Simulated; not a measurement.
# CuLaO2Rh3Lu3, PBE +U: a self-consistent calculation at fixed positions

Program: an electronic-structure code (development build), plane waves with its own PAW datasets. The cell is a stack of two films. It was generated, and needn't be a real material.

## Input

Lengths are in Å, energies in eV and positions fractional. Keys for the starting density, mixing and convergence are left out.

```yaml
crystal:
  lattice:
    - [3.628134, 0.006736, 0.000897]
    - [-0.010182, -5.478545, 0.004066]
    - [0.002611, -0.007831, 10.536079]
  atoms:
    - { symbol: Cu, position: [0.692699, 0.026817, 0.182546] }
    - { symbol: La, position: [0.194334, 0.530313, 0.172882] }
    - { symbol: O, position: [0.692685, 0.303486, 0.253064] }
    - { symbol: O, position: [0.696829, 0.745062, 0.106337] }
    - { symbol: Rh, position: [0.174535, 0.956953, 0.503975] }
    - { symbol: Rh, position: [0.200374, 0.453588, 0.686785] }
    - { symbol: Rh, position: [0.180704, 0.945399, 0.872513] }
    - { symbol: Lu, position: [0.685287, 0.440818, 0.50102] }
    - { symbol: Lu, position: [0.707476, 0.952728, 0.684363] }
    - { symbol: Lu, position: [0.704641, 0.441608, 0.869347] }
kpoints:
  mp_grid: { grid: [5, 4, 2], shift: [0.5, 0.0, 0.0] }
magnetization:
  spin_polarized: true
scf:
  occupations: { method: fermi_dirac }
hamiltonian:
  pseudopotentials: { kind: paw }
  xc: pbe
  hubbard:
    projectors: all-electron-ortho-atomic
    sites:
      - { species: Cu, l: d, u: 4.04, j: 0.46 }
      - { species: Rh, l: d, u: 3.34, j: 0.59 }
basis:
  ecutwfc: 420
```

## Result

- Free energy: -77414.2505 eV per cell, -7741.4250 eV per atom (its zero depends on the PAW datasets)
- Energy extrapolated to zero smearing: -77414.1738 eV per cell
- Valence electrons: 168
- k-points at the start of the run: 22
- Spin: collinear, with every site's spin moment under 0.01 μB

Electrons near each atom are the smooth valence density's integral over a sphere (radii in Å: Cu 1.40, La 1.40, O 0.95, Rh 1.40, Lu 1.40). The spheres may overlap, only waves up to 11 Å⁻¹ are summed, and the values aren't ionic charges.

| Atom | Electrons |
|---|---|
| Cu 1 | 19.71 |
| La 2 | 8.42 |
| O 3 | 5.77 |
| O 4 | 5.75 |
| Rh 5 | 16.21 |
| Rh 6 | 16.42 |
| Rh 7 | 16.15 |
| Lu 8 | 22.84 |
| Lu 9 | 23.11 |
| Lu 10 | 22.87 |

Long-wave Fourier components of the smooth valence density, as its integral over the cell times exp(-iG·r), in electrons:

| h k l | d, Å | Re | Im |
|---|---|---|---|
| 0 0 1 | 10.536 | -11.8 | 31.8 |
| 0 1 0 | 5.479 | 1.87 | -5.76 |
| 0 0 2 | 5.268 | -10.8 | -15.6 |
| 0 1 1 | 4.864 | -0.52 | -0.73 |
| 0 1 -1 | 4.858 | 5.51 | 10.7 |
| 0 1 2 | 3.800 | -6.10 | -15.6 |
| 0 1 -2 | 3.795 | -22.6 | 20.9 |
| 1 0 0 | 3.628 | -10.1 | 38.6 |
| 0 0 3 | 3.512 | -47.1 | 16.2 |
| 1 0 1 | 3.431 | 5.31 | 7.74 |
| 1 0 -1 | 3.430 | -5.96 | -2.26 |
| 1 -1 0 | 3.030 | -5.92 | -13.1 |
| 1 1 0 | 3.020 | 18.9 | -1.24 |
| 1 0 2 | 2.989 | 12.0 | -4.24 |

This state isn't known to be the ground state.
